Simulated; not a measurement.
# Ru, PBE: a self-consistent calculation at fixed positions

Program: an electronic-structure code (development build), plane waves with its own PAW datasets. The cell is a known structure type with other elements put in, at an estimated volume. It was generated, and needn't be a real material.

## Input

Lengths are in Å, energies in eV and positions fractional. Keys for the starting density, mixing and convergence are left out.

```yaml
crystal:
  lattice:
    - [0.0, 1.920679, 1.920679]
    - [1.920679, 0.0, 1.920679]
    - [1.920679, 1.920679, 0.0]
  atoms:
    - { symbol: Ru, position: [0.0, 0.0, 0.0] }
kpoints:
  mp_grid: { grid: [8, 8, 8], shift: [0.0, 0.0, 0.0] }
magnetization:
  spin_polarized: false
scf:
  occupations: { method: fermi_dirac, width: 0.0235 }
  lower_state_search: "off"
hamiltonian:
  pseudopotentials: { kind: paw }
  xc: pbe
basis:
  ecutwfc: 420
```

## Result

- Free energy: -5878.6039 eV per cell, -5878.6039 eV per atom (its zero depends on the PAW datasets)
- Energy extrapolated to zero smearing: -5878.6029 eV per cell
- Valence electrons: 16
- k-points at the start of the run: 29
- Spin: not polarised

Electrons near each atom are the smooth valence density's integral over a sphere (radii in Å: Ru 1.40). The spheres may overlap, only waves up to 11 Å⁻¹ are summed, and the values aren't ionic charges.

| Atom | Electrons |
|---|---|
| Ru 1 | 15.29 |

Long-wave Fourier components of the smooth valence density, as its integral over the cell times exp(-iG·r), in electrons:

| h k l | d, Å | Re | Im |
|---|---|---|---|
| 0 0 1 | 2.218 | 6.73 | 0.00 |
| 0 1 0 | 2.218 | 6.73 | 0.00 |
| 1 0 0 | 2.218 | 6.73 | 0.00 |
| 1 1 1 | 2.218 | 6.73 | 0.00 |
| 0 1 1 | 1.921 | 5.35 | 0.00 |
| 1 0 1 | 1.921 | 5.35 | 0.00 |
| 1 1 0 | 1.921 | 5.35 | 0.00 |
| 1 2 1 | 1.358 | 2.31 | 0.00 |
| 2 1 1 | 1.358 | 2.31 | 0.00 |
| 0 1 -1 | 1.358 | 2.31 | 0.00 |
| 1 0 -1 | 1.358 | 2.31 | 0.00 |
| 1 1 2 | 1.358 | 2.31 | 0.00 |
| 1 -1 0 | 1.358 | 2.31 | 0.00 |
| 0 1 2 | 1.158 | 1.18 | 0.00 |

This state isn't known to be the ground state.
